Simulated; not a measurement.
# Rh6CaAs4, r2SCAN: a self-consistent calculation at fixed positions

Program: an electronic-structure code (development build), plane waves with its own PAW datasets. The cell is strained, with displaced atoms. It was generated, and needn't be a real material.

## Input

Lengths are in Å, energies in eV and positions fractional. Keys for the starting density, mixing and convergence are left out.

```yaml
crystal:
  lattice:
    - [7.247709, 0.053799, -0.105938]
    - [-3.577263, 6.293241, 0.072235]
    - [-0.055242, 0.011601, 3.817531]
  atoms:
    - { symbol: Rh, position: [0.542622, 0.462832, 0.993222] }
    - { symbol: Rh, position: [0.920458, 0.446224, 0.98165] }
    - { symbol: Rh, position: [0.519901, 0.050163, 0.006735] }
    - { symbol: Ca, position: [0.995897, 0.942778, 0.976299] }
    - { symbol: As, position: [0.80149, 0.199658, 0.457496] }
    - { symbol: As, position: [0.338779, 0.177608, 0.497763] }
    - { symbol: As, position: [0.840659, 0.65311, 0.458636] }
    - { symbol: As, position: [0.364281, 0.681553, 0.950313] }
    - { symbol: Rh, position: [0.237954, 0.816436, 0.464365] }
    - { symbol: Rh, position: [0.567052, 0.756331, 0.500991] }
    - { symbol: Rh, position: [0.171568, 0.377624, 0.520524] }
kpoints:
  mp_grid: { grid: [3, 3, 5], shift: [0.0, 0.0, 0.0] }
magnetization:
  spin_polarized: false
scf:
  occupations: { method: fermi_dirac }
  lower_state_search: "off"
hamiltonian:
  pseudopotentials: { kind: paw }
  xc: r2scan
basis:
  ecutwfc: 500
```

## Result

- Free energy: -59776.8255 eV per cell, -5434.2569 eV per atom (its zero depends on the PAW datasets)
- Energy extrapolated to zero smearing: -59776.7406 eV per cell
- Valence electrons: 172
- k-points at the start of the run: 23
- Spin: not polarised

Electrons near each atom are the smooth valence density's integral over a sphere (radii in Å: Rh 1.40, Ca 1.40, As 1.40). The spheres may overlap, only waves up to 11 Å⁻¹ are summed, and the values aren't ionic charges.

| Atom | Electrons |
|---|---|
| Rh 1 | 16.31 |
| Rh 2 | 16.36 |
| Rh 3 | 16.46 |
| Ca 4 | 8.63 |
| As 5 | 14.41 |
| As 6 | 14.47 |
| As 7 | 14.42 |
| As 8 | 14.97 |
| Rh 9 | 16.63 |
| Rh 10 | 16.71 |
| Rh 11 | 16.50 |

Long-wave Fourier components of the smooth valence density, as its integral over the cell times exp(-iG·r), in electrons:

| h k l | d, Å | Re | Im |
|---|---|---|---|
| 1 0 0 | 6.326 | -17.9 | -6.36 |
| 0 1 0 | 6.319 | -14.1 | 6.58 |
| 1 -1 0 | 6.245 | -16.2 | 2.54 |
| 0 0 1 | 3.816 | -15.8 | -1.25 |
| 1 1 0 | 3.666 | -7.15 | -16.0 |
| 2 -1 0 | 3.622 | -2.16 | -7.36 |
| 1 -2 0 | 3.619 | -9.47 | -9.74 |
| 1 0 -1 | 3.300 | -17.4 | 11.7 |
| 1 -1 -1 | 3.298 | -3.91 | -9.27 |
| 0 1 1 | 3.276 | -8.67 | -5.93 |
| 0 1 -1 | 3.258 | -8.37 | 2.41 |
| 1 0 1 | 3.236 | -6.79 | 7.68 |
| 1 -1 1 | 3.216 | -15.8 | -3.22 |
| 2 0 0 | 3.163 | 4.05 | 17.0 |

This state isn't known to be the ground state.
